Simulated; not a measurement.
# Ba3MgTa2O9, a composed functional: a self-consistent calculation at fixed positions

Program: an electronic-structure code (development build), plane waves with its own PAW datasets. The cell is strained, with displaced atoms. It was generated, and needn't be a real material.

## Input

Lengths are in Å, energies in eV and positions fractional. Keys for the starting density, mixing and convergence are left out.

```yaml
crystal:
  lattice:
    - [5.845411, -0.065259, 0.163968]
    - [-2.979216, 5.020886, -0.126995]
    - [0.201451, -0.063856, 7.274871]
  atoms:
    - { symbol: Ba, position: [0.336962, 0.678649, 0.672517] }
    - { symbol: Ba, position: [0.682769, 0.337816, 0.326805] }
    - { symbol: Ba, position: [0.013211, 0.01541, 0.996333] }
    - { symbol: Mg, position: [0.998768, 0.993768, 0.505795] }
    - { symbol: Ta, position: [0.337967, 0.681423, 0.170343] }
    - { symbol: Ta, position: [0.661144, 0.323281, 0.815331] }
    - { symbol: O, position: [0.509092, 0.996202, 0.999393] }
    - { symbol: O, position: [0.999, 0.505912, 0.006001] }
    - { symbol: O, position: [0.487172, 0.497201, 0.001206] }
    - { symbol: O, position: [0.15894, 0.339212, 0.336361] }
    - { symbol: O, position: [0.67751, 0.833115, 0.317376] }
    - { symbol: O, position: [0.184708, 0.831585, 0.315001] }
    - { symbol: O, position: [0.345173, 0.177485, 0.666724] }
    - { symbol: O, position: [0.813056, 0.649471, 0.663367] }
    - { symbol: O, position: [0.81959, 0.157537, 0.686369] }
kpoints:
  mp_grid: { grid: [4, 4, 3], shift: [0.5, 0.0, 0.5] }
magnetization:
  spin_polarized: false
scf:
  occupations: { method: fermi_dirac }
  lower_state_search: "off"
hamiltonian:
  pseudopotentials: { kind: paw }
  xc: { exchange: r2scan, correlation: pbesol }
basis:
  ecutwfc: 500
```

## Result

- Free energy: -44920.4003 eV per cell, -2994.6934 eV per atom (its zero depends on the PAW datasets)
- Energy extrapolated to zero smearing: -44920.4003 eV per cell
- Valence electrons: 120
- k-points at the start of the run: 24
- Spin: not polarised

Electrons near each atom are the smooth valence density's integral over a sphere (radii in Å: Ba 1.40, Mg 1.40, Ta 1.40, O 0.95). The spheres may overlap, only waves up to 11 Å⁻¹ are summed, and the values aren't ionic charges.

| Atom | Electrons |
|---|---|
| Ba 1 | 7.38 |
| Ba 2 | 7.38 |
| Ba 3 | 7.39 |
| Mg 4 | 9.38 |
| Ta 5 | 11.81 |
| Ta 6 | 11.71 |
| O 7 | 5.81 |
| O 8 | 5.75 |
| O 9 | 5.79 |
| O 10 | 5.72 |
| O 11 | 5.73 |
| O 12 | 5.85 |
| O 13 | 5.77 |
| O 14 | 5.76 |
| O 15 | 5.83 |

Long-wave Fourier components of the smooth valence density, as its integral over the cell times exp(-iG·r), in electrons:

| h k l | d, Å | Re | Im |
|---|---|---|---|
| 0 0 1 | 7.266 | 2.70 | 0.32 |
| 1 -1 0 | 5.087 | -3.25 | 0.71 |
| 1 0 0 | 4.991 | -2.56 | 0.57 |
| 0 1 0 | 4.987 | -0.42 | 0.19 |
| 1 -1 1 | 4.283 | 1.24 | 2.66 |
| 1 0 1 | 4.191 | -24.5 | -2.85 |
| 0 1 -1 | 4.144 | -24.5 | 0.02 |
| 0 1 1 | 4.080 | 4.41 | 0.84 |
| 1 -1 -1 | 4.060 | -24.7 | 0.56 |
| 1 0 -1 | 4.041 | 1.95 | 0.29 |
| 0 0 2 | 3.633 | -4.94 | -2.07 |
| 1 -1 2 | 3.039 | 16.4 | -0.02 |
| 1 0 2 | 2.993 | 3.26 | -0.93 |
| 0 1 -2 | 2.960 | -0.85 | 0.25 |

This state isn't known to be the ground state.
